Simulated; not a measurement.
# Si4O8, a composed functional: a self-consistent calculation at fixed positions

Program: an electronic-structure code (development build), plane waves with its own PAW datasets. The cell matches entry 9006304 of the Crystallography Open Database, at 1.006 times its volume per atom.

## Input

Lengths are in Å, energies in eV and positions fractional. Keys for the starting density, mixing and convergence are left out.

```yaml
crystal:
  lattice:
    - [4.73070787, 0.0, 0.0]
    - [-1.25697601, 4.39548287, 0.0]
    - [-0.35458514, -0.20085642, 6.03820863]
  atoms:
    - { symbol: Si, position: [0.9244, 0.88732, 0.09823] }
    - { symbol: Si, position: [0.04628, 0.67669, 0.54485] }
    - { symbol: Si, position: [0.28983, 0.49012, 0.16406] }
    - { symbol: Si, position: [0.56482, 0.15851, 0.81421] }
    - { symbol: O, position: [0.83179, 0.74573, 0.33781] }
    - { symbol: O, position: [0.29799, 0.54261, 0.43287] }
    - { symbol: O, position: [0.24088, 0.00747, 0.67014] }
    - { symbol: O, position: [0.99265, 0.23923, 0.13734] }
    - { symbol: O, position: [0.69292, 0.86751, 0.8846] }
    - { symbol: O, position: [0.51991, 0.33202, 0.04662] }
    - { symbol: O, position: [0.21255, 0.77809, 0.0464] }
    - { symbol: O, position: [0.82618, 0.40998, 0.68894] }
kpoints:
  mp_grid: { grid: [4, 4, 3], shift: [0.5, 0.5, 0.0] }
magnetization:
  spin_polarized: false
scf:
  occupations: { method: fermi_dirac }
  lower_state_search: "off"
hamiltonian:
  pseudopotentials: { kind: paw }
  xc:
    exchange: { pbe: { weight: 1.0, kappa: 0.598, mu: 0.2718 } }
    correlation: lda
basis:
  ecutwfc: 420
```

## Result

- Free energy: -7253.9295 eV per cell, -604.4941 eV per atom (its zero depends on the PAW datasets)
- Energy extrapolated to zero smearing: -7253.9295 eV per cell
- Valence electrons: 64
- k-points at the start of the run: 24
- Spin: not polarised

Electrons near each atom are the smooth valence density's integral over a sphere (radii in Å: Si 1.40, O 0.95). The spheres may overlap, only waves up to 11 Å⁻¹ are summed, and the values aren't ionic charges.

| Atom | Electrons |
|---|---|
| Si 1 | 7.56 |
| Si 2 | 6.49 |
| Si 3 | 7.49 |
| Si 4 | 6.44 |
| O 5 | 6.00 |
| O 6 | 5.99 |
| O 7 | 5.93 |
| O 8 | 6.17 |
| O 9 | 6.01 |
| O 10 | 6.00 |
| O 11 | 6.06 |
| O 12 | 5.95 |

Long-wave Fourier components of the smooth valence density, as its integral over the cell times exp(-iG·r), in electrons:

| h k l | d, Å | Re | Im |
|---|---|---|---|
| 0 0 1 | 6.038 | 7.76 | -1.41 |
| 1 0 0 | 4.539 | 4.70 | -1.15 |
| 0 1 0 | 4.393 | -2.46 | 3.99 |
| 1 0 -1 | 3.748 | -0.10 | 7.30 |
| 1 -1 0 | 3.710 | 0.04 | -2.95 |
| 0 1 -1 | 3.610 | 3.44 | -9.69 |
| 1 0 1 | 3.519 | -6.68 | -1.41 |
| 0 1 1 | 3.498 | 8.22 | 2.44 |
| 1 -1 -1 | 3.198 | -7.02 | 7.72 |
| 1 -1 1 | 3.126 | 6.04 | -5.32 |
| 0 0 2 | 3.019 | 2.84 | -5.98 |
| 1 1 0 | 2.794 | 2.55 | 0.71 |
| 1 1 -1 | 2.597 | -3.97 | 4.26 |
| 1 0 -2 | 2.593 | 1.57 | -1.71 |

This state isn't known to be the ground state.
